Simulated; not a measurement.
# PZr, PBE: a self-consistent calculation at fixed positions

Program: an electronic-structure code (development build), plane waves with its own PAW datasets. The cell is a known structure type with other elements put in, then strained and with its atoms displaced. It was generated, and needn't be a real material.

## Input

Lengths are in Å, energies in eV and positions fractional. Keys for the starting density, mixing and convergence are left out.

```yaml
crystal:
  lattice:
    - [0.011612, 2.6367, 2.665633]
    - [2.631278, -0.004514, 2.681759]
    - [2.629013, 2.650561, -0.002249]
  atoms:
    - { symbol: P, position: [0.025193, 0.994417, 0.98101] }
    - { symbol: Zr, position: [0.529487, 0.507941, 0.476476] }
kpoints:
  mp_grid: { grid: [6, 6, 6], shift: [0.5, 0.5, 0.5] }
magnetization:
  spin_polarized: false
scf:
  occupations: { method: fermi_dirac, width: 0.0791 }
  lower_state_search: "off"
hamiltonian:
  pseudopotentials: { kind: paw }
  xc: pbe
basis:
  ecutwfc: 420
```

## Result

- Free energy: -4942.2908 eV per cell, -2471.1454 eV per atom (its zero depends on the PAW datasets)
- Energy extrapolated to zero smearing: -4942.2845 eV per cell
- Valence electrons: 17
- k-points at the start of the run: 108
- Spin: not polarised

Electrons near each atom are the smooth valence density's integral over a sphere (radii in Å: P 1.39, Zr 1.40). The spheres may overlap, only waves up to 11 Å⁻¹ are summed, and the values aren't ionic charges.

| Atom | Electrons |
|---|---|
| P 1 | 4.86 |
| Zr 2 | 10.09 |

Long-wave Fourier components of the smooth valence density, as its integral over the cell times exp(-iG·r), in electrons:

| h k l | d, Å | Re | Im |
|---|---|---|---|
| 0 1 0 | 3.066 | -4.12 | 0.38 |
| 0 0 1 | 3.063 | -4.07 | -0.66 |
| 1 1 1 | 3.060 | -4.09 | 0.53 |
| 1 0 0 | 3.042 | -4.02 | 0.81 |
| 1 1 0 | 2.675 | 6.30 | -1.35 |
| 1 0 1 | 2.646 | 6.30 | -0.24 |
| 0 1 1 | 2.624 | 6.16 | 0.68 |
| 0 1 -1 | 1.888 | 2.90 | -0.56 |
| 1 2 1 | 1.878 | 2.88 | -0.36 |
| 2 1 1 | 1.875 | 2.80 | -0.76 |
| 1 0 -1 | 1.868 | 2.71 | -0.93 |
| 1 1 2 | 1.867 | 2.84 | 0.18 |
| 1 -1 0 | 1.860 | 2.79 | -0.39 |
| 1 2 0 | 1.613 | -1.93 | 0.54 |

This state isn't known to be the ground state.
